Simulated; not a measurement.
# O6Cr2, PBE with spin-orbit coupling: a self-consistent calculation at fixed positions

Program: an electronic-structure code (development build), plane waves with its own PAW datasets. The cell is strained, with displaced atoms. It was generated, and needn't be a real material.

## Input

Lengths are in Å, energies in eV and positions fractional. Keys for the starting density, mixing and convergence are left out.

```yaml
crystal:
  lattice:
    - [2.38714621, 4.25034626, -0.01574321]
    - [2.37657959, -4.24443256, -0.05563089]
    - [0.08559228, -0.02677047, -5.84565533]
  atoms:
    - { symbol: O, position: [0.1315838, 0.43653768, 0.75654472] }
    - { symbol: O, position: [0.46941805, 0.1466163, 0.25806464] }
    - { symbol: Cr, position: [0.91060924, 0.09715886, 0.74080783], spin: 3, spin_axis: [0.01464, -0.00458, -0.99988] }
    - { symbol: Cr, position: [0.08607001, 0.88289737, 0.24247342], spin: 3, spin_axis: [0.01464, -0.00458, -0.99988] }
    - { symbol: O, position: [0.88101394, 0.87426057, 0.99969305] }
    - { symbol: O, position: [0.90255985, 0.89431353, 0.51548668] }
    - { symbol: O, position: [0.65632988, 0.21219425, 0.75075939] }
    - { symbol: O, position: [0.20703376, 0.64862641, 0.23203381] }
kpoints:
  mp_grid: { grid: [4, 4, 3], shift: [0.5, 0.5, 0.0] }
magnetization:
  noncollinear: true
  spin_orbit: true
scf:
  occupations: { method: fermi_dirac }
hamiltonian:
  pseudopotentials: { kind: paw_fr }
  xc: pbe
basis:
  ecutwfc: 420
```

## Result

- Free energy: -10154.7111 eV per cell, -1269.3389 eV per atom (its zero depends on the PAW datasets)
- Energy extrapolated to zero smearing: -10154.7086 eV per cell
- Valence electrons: 64
- k-points at the start of the run: 48
- Spin: spinor wavefunctions, with every site's spin moment under 0.01 μB

Electrons near each atom are the smooth valence density's integral over a sphere (radii in Å: O 0.95, Cr 1.40). The spheres may overlap, only waves up to 11 Å⁻¹ are summed, and the values aren't ionic charges.

| Atom | Electrons |
|---|---|
| O 1 | 5.97 |
| O 2 | 5.59 |
| Cr 3 | 17.48 |
| Cr 4 | 16.41 |
| O 5 | 5.72 |
| O 6 | 5.78 |
| O 7 | 5.65 |
| O 8 | 5.72 |

Long-wave Fourier components of the smooth valence density, as its integral over the cell times exp(-iG·r), in electrons:

| h k l | d, Å | Re | Im |
|---|---|---|---|
| 0 0 1 | 5.843 | 0.51 | 0.61 |
| 1 -1 0 | 4.247 | 4.03 | -0.63 |
| 1 0 0 | 4.159 | 23.2 | 1.27 |
| 0 1 0 | 4.149 | 21.1 | 0.91 |
| 1 -1 -1 | 3.451 | 23.4 | -2.23 |
| 0 1 1 | 3.433 | 17.3 | -0.53 |
| 1 0 1 | 3.423 | -16.5 | 3.65 |
| 1 -1 1 | 3.421 | -24.4 | 1.48 |
| 1 0 -1 | 3.355 | 16.5 | -4.80 |
| 0 1 -1 | 3.336 | -19.4 | 3.73 |
| 0 0 2 | 2.922 | -26.4 | -2.91 |
| 2 -1 0 | 2.437 | 8.77 | 12.9 |
| 1 -2 0 | 2.431 | 5.16 | -13.3 |
| 0 1 2 | 2.424 | -2.64 | 7.91 |

This state isn't known to be the ground state.
